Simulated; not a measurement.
# Pt2S4N4C4, PBE: a self-consistent calculation at fixed positions

Program: an electronic-structure code (development build), plane waves with its own PAW datasets. The cell is a known structure type with other elements put in, at an estimated volume. It was generated, and needn't be a real material.

## Input

Lengths are in Å, energies in eV and positions fractional. Keys for the starting density, mixing and convergence are left out.

```yaml
crystal:
  lattice:
    - [4.740728, 0.0, 0.0]
    - [-0.309888, 5.499777, 0.0]
    - [-1.260104, -1.854881, 9.638033]
  atoms:
    - { symbol: Pt, position: [0.67838, 0.18264, 0.24364] }
    - { symbol: Pt, position: [0.32162, 0.81736, 0.75636] }
    - { symbol: S, position: [0.23741, 0.86145, 0.09592] }
    - { symbol: S, position: [0.76259, 0.13855, 0.90408] }
    - { symbol: S, position: [0.1209, 0.2832, 0.62518] }
    - { symbol: S, position: [0.8791, 0.7168, 0.37482] }
    - { symbol: "N", position: [0.3627, 0.4093, 0.15043] }
    - { symbol: "N", position: [0.6373, 0.5907, 0.84957] }
    - { symbol: "N", position: [0.4208, 0.2229, 0.40715] }
    - { symbol: "N", position: [0.5792, 0.7771, 0.59285] }
    - { symbol: C, position: [0.3161, 0.598, 0.12839] }
    - { symbol: C, position: [0.6839, 0.402, 0.87161] }
    - { symbol: C, position: [0.3003, 0.2494, 0.49937] }
    - { symbol: C, position: [0.6997, 0.7506, 0.50063] }
kpoints:
  mp_grid: { grid: [4, 4, 2], shift: [0.0, 0.5, 0.0] }
magnetization:
  spin_polarized: false
scf:
  occupations: { method: fermi_dirac }
  lower_state_search: "off"
hamiltonian:
  pseudopotentials: { kind: paw }
  xc: pbe
basis:
  ecutwfc: 420
```

## Result

- Free energy: -31182.6979 eV per cell, -2227.3356 eV per atom (its zero depends on the PAW datasets)
- Energy extrapolated to zero smearing: -31182.5727 eV per cell
- Valence electrons: 96
- k-points at the start of the run: 16
- Spin: not polarised

Electrons near each atom are the smooth valence density's integral over a sphere (radii in Å: Pt 1.40, S 1.32, N 1.02, C 1.06). The spheres may overlap, only waves up to 11 Å⁻¹ are summed, and the values aren't ionic charges.

| Atom | Electrons |
|---|---|
| Pt 1 | 16.56 |
| Pt 2 | 16.56 |
| S 3 | 5.64 |
| S 4 | 5.64 |
| S 5 | 5.66 |
| S 6 | 5.66 |
| N 7 | 5.41 |
| N 8 | 5.41 |
| N 9 | 5.43 |
| N 10 | 5.43 |
| C 11 | 5.10 |
| C 12 | 5.10 |
| C 13 | 5.11 |
| C 14 | 5.11 |

Long-wave Fourier components of the smooth valence density, as its integral over the cell times exp(-iG·r), in electrons:

| h k l | d, Å | Re | Im |
|---|---|---|---|
| 0 0 1 | 9.638 | -2.10 | 0.00 |
| 0 1 0 | 5.401 | 5.17 | 0.00 |
| 0 1 -1 | 5.144 | 20.2 | 0.00 |
| 0 0 2 | 4.819 | -19.2 | 0.00 |
| 1 0 0 | 4.687 | -23.2 | 0.00 |
| 1 0 -1 | 4.468 | -14.4 | 0.00 |
| 0 1 1 | 4.372 | -24.7 | 0.00 |
| 1 0 1 | 4.000 | 11.6 | 0.00 |
| 0 1 -2 | 3.990 | -8.83 | 0.00 |
| 1 -1 0 | 3.691 | -12.7 | 0.00 |
| 1 0 -2 | 3.623 | 24.5 | 0.00 |
| 1 -1 1 | 3.469 | -16.0 | 0.00 |
| 1 1 -1 | 3.460 | -9.24 | 0.00 |
| 1 -1 -1 | 3.425 | -4.77 | 0.00 |

This state isn't known to be the ground state.
